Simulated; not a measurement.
# Sr16O16, LDA +U: a self-consistent calculation at fixed positions

Program: an electronic-structure code (development build), plane waves with its own PAW datasets. The cell is a crystal's, with a point defect. It was generated, and needn't be a real material.

## Input

Lengths are in Å, energies in eV and positions fractional. Keys for the starting density, mixing and convergence are left out.

```yaml
crystal:
  lattice:
    - [-5.21754469, 5.21754469, 5.21754469]
    - [5.21754469, -5.21754469, 5.21754469]
    - [5.21754469, 5.21754469, -5.21754469]
  atoms:
    - { symbol: Sr, position: [0.987577323, 0.987577323, 0.0] }
    - { symbol: Sr, position: [0.987577323, 0.25, 0.737577323] }
    - { symbol: Sr, position: [0.0, 0.5, 0.5] }
    - { symbol: Sr, position: [0.0, 0.75, 0.25] }
    - { symbol: Sr, position: [0.25, 0.987577323, 0.737577323] }
    - { symbol: Sr, position: [0.25, 0.25, 0.5] }
    - { symbol: Sr, position: [0.25, 0.512422677, 0.262422677] }
    - { symbol: Sr, position: [0.25, 0.75, 0.0] }
    - { symbol: Sr, position: [0.5, 0.0, 0.5] }
    - { symbol: Sr, position: [0.512422677, 0.25, 0.262422677] }
    - { symbol: Sr, position: [0.512422677, 0.512422677, 0.0] }
    - { symbol: Sr, position: [0.5, 0.75, 0.75] }
    - { symbol: Sr, position: [0.75, 0.0, 0.25] }
    - { symbol: Sr, position: [0.75, 0.25, 0.0] }
    - { symbol: Sr, position: [0.75, 0.5, 0.75] }
    - { symbol: Sr, position: [0.75, 0.75, 0.5] }
    - { symbol: O, position: [0.5, 0.5, 0.5] }
    - { symbol: O, position: [0.5, 0.75, 0.25] }
    - { symbol: O, position: [0.5, 0.0, 0.0] }
    - { symbol: O, position: [0.5, 0.25, 0.75] }
    - { symbol: O, position: [0.75, 0.5, 0.25] }
    - { symbol: O, position: [0.75, 0.75, 0.0] }
    - { symbol: O, position: [0.75, 0.0, 0.75] }
    - { symbol: O, position: [0.75, 0.25, 0.5] }
    - { symbol: O, position: [0.0, 0.5, 0.0] }
    - { symbol: O, position: [0.0, 0.75, 0.75] }
    - { symbol: O, position: [0.0, 0.0, 0.5] }
    - { symbol: O, position: [0.0, 0.25, 0.25] }
    - { symbol: O, position: [0.25, 0.5, 0.75] }
    - { symbol: O, position: [0.25, 0.75, 0.5] }
    - { symbol: O, position: [0.25, 0.0, 0.25] }
    - { symbol: O, position: [0.25, 0.25, 0.0], spin: 1.0 }
kpoints:
  mp_grid: { grid: [3, 3, 3], shift: [0.5, 0.5, 0.5] }
magnetization:
  spin_polarized: true
scf:
  occupations: { method: gaussian, width: 0.083 }
hamiltonian:
  pseudopotentials: { kind: paw }
  xc: lda
  hubbard:
    projectors: all-electron-ortho-atomic
    sites: [{ species: O, l: p, u_eff: 5.18 }]
basis:
  ecutwfc: 420
total_charge: 1
```

## Result

- Free energy: -64030.4331 eV per cell, -2000.9510 eV per atom (its zero depends on the PAW datasets)
- Energy extrapolated to zero smearing: -64030.4331 eV per cell
- Valence electrons: 255
- k-points at the start of the run: 14 (the crystal's symmetry wasn't imposed)
- Spin: collinear

Electrons near each atom are the smooth valence density's integral over a sphere (radii in Å: Sr 1.40, O 0.95). The spheres may overlap, only waves up to 11 Å⁻¹ are summed, and the values aren't ionic charges. The spin moments are the program's own, from other spheres that don't overlap.

| Atom | Electrons | Spin moment, μB |
|---|---|---|
| Sr 1 | 8.08 | 0.00 |
| Sr 2 | 8.08 | 0.00 |
| Sr 3 | 8.08 | 0.00 |
| Sr 4 | 8.08 | 0.00 |
| Sr 5 | 8.08 | 0.00 |
| Sr 6 | 8.08 | 0.00 |
| Sr 7 | 8.08 | 0.00 |
| Sr 8 | 8.08 | 0.00 |
| Sr 9 | 8.08 | 0.00 |
| Sr 10 | 8.08 | 0.00 |
| Sr 11 | 8.08 | 0.00 |
| Sr 12 | 8.08 | 0.00 |
| Sr 13 | 8.08 | 0.00 |
| Sr 14 | 8.08 | 0.00 |
| Sr 15 | 8.08 | 0.00 |
| Sr 16 | 8.08 | 0.00 |
| O 17 | 5.64 | 0.00 |
| O 18 | 5.64 | 0.00 |
| O 19 | 5.64 | 0.00 |
| O 20 | 5.64 | 0.00 |
| O 21 | 5.64 | 0.00 |
| O 22 | 5.67 | 0.01 |
| O 23 | 5.64 | 0.00 |
| O 24 | 5.67 | 0.01 |
| O 25 | 5.64 | 0.00 |
| O 26 | 5.64 | 0.00 |
| O 27 | 5.64 | 0.00 |
| O 28 | 5.64 | 0.00 |
| O 29 | 5.64 | 0.00 |
| O 30 | 5.67 | 0.01 |
| O 31 | 5.64 | 0.00 |
| O 32 | 5.40 | 0.90 |

Long-wave Fourier components of the smooth valence density, as its integral over the cell times exp(-iG·r), in electrons:

| h k l | d, Å | Re | Im |
|---|---|---|---|
| 0 0 1 | 7.379 | -2.89 | 0.00 |
| 0 1 0 | 7.379 | 0.00 | 2.85 |
| 0 1 -1 | 7.379 | 0.00 | 2.85 |
| 1 0 0 | 7.379 | 0.00 | 2.89 |
| 1 0 -1 | 7.379 | 0.00 | 2.89 |
| 1 -1 0 | 7.379 | -2.85 | 0.00 |
| 1 1 -1 | 5.218 | 0.28 | 0.00 |
| 1 -1 1 | 5.218 | -0.28 | 0.00 |
| 1 -1 -1 | 5.218 | -0.28 | 0.00 |
| 0 1 1 | 4.260 | 0.00 | 2.18 |
| 0 1 -2 | 4.260 | 0.00 | 2.18 |
| 0 2 -1 | 4.260 | 2.07 | 0.00 |
| 1 0 1 | 4.260 | 0.00 | 2.20 |
| 1 0 -2 | 4.260 | 0.00 | 2.20 |

This state isn't known to be the ground state.
